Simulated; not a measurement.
# Al2Si4LuYb3, PBE: a self-consistent calculation at fixed positions

Program: an electronic-structure code (development build), plane waves with its own PAW datasets. The cell is a crystal's, with a point defect. It was generated, and needn't be a real material.

## Input

Lengths are in Å, energies in eV and positions fractional. Keys for the starting density, mixing and convergence are left out.

```yaml
crystal:
  lattice:
    - [6.998594, -0.125004, -0.019481]
    - [-0.125004, 6.671818, -0.115644]
    - [-0.01217, -0.072241, 4.207403]
  atoms:
    - { symbol: Al, position: [0.015834, 0.997859, 0.992961] }
    - { symbol: Al, position: [0.517696, 0.506709, 0.023303] }
    - { symbol: Si, position: [0.378927, 0.874246, 0.994601] }
    - { symbol: Si, position: [0.112017, 0.382416, 0.995836] }
    - { symbol: Si, position: [0.626065, 0.113427, 0.982217] }
    - { symbol: Si, position: [0.8919, 0.622173, 0.000671] }
    - { symbol: Lu, position: [0.161498, 0.65988, 0.533095] }
    - { symbol: Yb, position: [0.293301, 0.201172, 0.519657] }
    - { symbol: Yb, position: [0.825117, 0.313108, 0.486546] }
    - { symbol: Yb, position: [0.663879, 0.809894, 0.426415] }
kpoints:
  mp_grid: { grid: [3, 3, 4], shift: [0.0, 0.5, 0.0] }
magnetization:
  spin_polarized: false
scf:
  occupations: { method: methfessel_paxton, width: 0.0478 }
  lower_state_search: "off"
hamiltonian:
  pseudopotentials: { kind: paw }
  xc: pbe
basis:
  ecutwfc: 420
```

## Result

- Free energy: -59740.3887 eV per cell, -5974.0389 eV per atom (its zero depends on the PAW datasets)
- Energy extrapolated to zero smearing: -59740.3886 eV per cell
- Valence electrons: 119
- k-points at the start of the run: 19
- Spin: not polarised

Electrons near each atom are the smooth valence density's integral over a sphere (radii in Å: Al 1.40, Si 1.40, Lu 1.40, Yb 1.40). The spheres may overlap, only waves up to 11 Å⁻¹ are summed, and the values aren't ionic charges.

| Atom | Electrons |
|---|---|
| Al 1 | 2.06 |
| Al 2 | 2.03 |
| Si 3 | 3.52 |
| Si 4 | 3.70 |
| Si 5 | 3.48 |
| Si 6 | 3.64 |
| Lu 7 | 23.04 |
| Yb 8 | 22.18 |
| Yb 9 | 22.19 |
| Yb 10 | 22.22 |

Long-wave Fourier components of the smooth valence density, as its integral over the cell times exp(-iG·r), in electrons:

| h k l | d, Å | Re | Im |
|---|---|---|---|
| 1 0 0 | 6.995 | 5.25 | -2.18 |
| 0 1 0 | 6.665 | -6.03 | -1.08 |
| 1 -1 0 | 4.917 | -14.6 | 6.79 |
| 1 1 0 | 4.739 | -19.9 | -0.70 |
| 0 0 1 | 4.205 | -64.4 | -3.51 |
| 1 0 -1 | 3.615 | -18.5 | -1.94 |
| 0 1 -1 | 3.614 | 0.42 | 6.77 |
| 1 0 1 | 3.594 | 9.21 | 8.10 |
| 0 1 1 | 3.502 | 10.5 | -0.20 |
| 2 0 0 | 3.498 | -40.0 | -9.26 |
| 0 2 0 | 3.333 | -45.0 | -2.22 |
| 1 -1 1 | 3.229 | 16.6 | -9.76 |
| 1 1 -1 | 3.192 | 17.7 | -5.72 |
| 1 -1 -1 | 3.163 | 2.02 | 1.12 |

This state isn't known to be the ground state.
